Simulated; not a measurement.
# Ta2O9NdBa3, a composed functional: a self-consistent calculation at fixed positions

Program: an electronic-structure code (development build), plane waves with its own PAW datasets. The cell is a known structure type with other elements put in, at an estimated volume. It was generated, and needn't be a real material.

## Input

Lengths are in Å, energies in eV and positions fractional. Keys for the starting density, mixing and convergence are left out.

```yaml
crystal:
  lattice:
    - [2.947048, 5.104435, 0.0]
    - [-2.947048, 5.104435, 0.0]
    - [0.0, 0.0, 7.399814]
  atoms:
    - { symbol: Ta, position: [0.3333, 0.3334, 0.1667] }
    - { symbol: Ta, position: [0.6667, 0.6666, 0.8333] }
    - { symbol: O, position: [0.1667, 0.6666, 0.3333] }
    - { symbol: O, position: [0.1667, 0.1667, 0.3333] }
    - { symbol: O, position: [0.6666, 0.1667, 0.3333] }
    - { symbol: O, position: [0.8333, 0.3334, 0.6667] }
    - { symbol: O, position: [0.3334, 0.8333, 0.6667] }
    - { symbol: O, position: [0.8333, 0.8333, 0.6667] }
    - { symbol: Nd, position: [0.0, 0.0, 0.5] }
    - { symbol: Ba, position: [0.0, 0.0, 0.0] }
    - { symbol: O, position: [0.5, 0.5, 0.0] }
    - { symbol: O, position: [0.0, 0.5, 0.0] }
    - { symbol: O, position: [0.5, 0.0, 0.0] }
    - { symbol: Ba, position: [0.3333, 0.3334, 0.6667] }
    - { symbol: Ba, position: [0.6667, 0.6666, 0.3333] }
kpoints:
  mp_grid: { grid: [4, 4, 3], shift: [0.0, 0.0, 0.0] }
magnetization:
  spin_polarized: false
scf:
  occupations: { method: methfessel_paxton, width: 0.1353 }
  lower_state_search: "off"
hamiltonian:
  pseudopotentials: { kind: paw }
  xc: { exchange: pbe, correlation: pbe }
basis:
  ecutwfc: 420
```

## Result

- Free energy: -50169.9518 eV per cell, -3344.6635 eV per atom (its zero depends on the PAW datasets)
- Energy extrapolated to zero smearing: -50169.9423 eV per cell
- Valence electrons: 124
- k-points at the start of the run: 17
- Spin: not polarised

Electrons near each atom are the smooth valence density's integral over a sphere (radii in Å: Ta 1.40, O 0.95, Nd 1.40, Ba 1.40). The spheres may overlap, only waves up to 11 Å⁻¹ are summed, and the values aren't ionic charges.

| Atom | Electrons |
|---|---|
| Ta 1 | 11.38 |
| Ta 2 | 11.38 |
| O 3 | 5.72 |
| O 4 | 5.72 |
| O 5 | 5.72 |
| O 6 | 5.72 |
| O 7 | 5.72 |
| O 8 | 5.72 |
| Nd 9 | 12.37 |
| Ba 10 | 7.38 |
| O 11 | 5.69 |
| O 12 | 5.69 |
| O 13 | 5.69 |
| Ba 14 | 7.38 |
| Ba 15 | 7.38 |

Long-wave Fourier components of the smooth valence density, as its integral over the cell times exp(-iG·r), in electrons:

| h k l | d, Å | Re | Im |
|---|---|---|---|
| 0 0 1 | 7.400 | -0.83 | 0.00 |
| 0 1 0 | 5.104 | 0.63 | 0.00 |
| 1 1 0 | 5.104 | 0.65 | 0.00 |
| 1 0 0 | 5.104 | 0.65 | 0.00 |
| 0 1 1 | 4.202 | -26.0 | 0.00 |
| 0 1 -1 | 4.202 | -0.45 | 0.00 |
| 1 1 1 | 4.202 | -0.45 | 0.00 |
| 1 1 -1 | 4.202 | -26.0 | 0.00 |
| 1 0 1 | 4.202 | -26.0 | 0.00 |
| 1 0 -1 | 4.202 | -0.45 | 0.00 |
| 0 0 2 | 3.700 | 0.27 | 0.00 |
| 0 1 2 | 2.996 | 0.19 | 0.00 |
| 0 1 -2 | 2.996 | 16.1 | 0.00 |
| 1 0 2 | 2.996 | 0.18 | 0.00 |

This state isn't known to be the ground state.
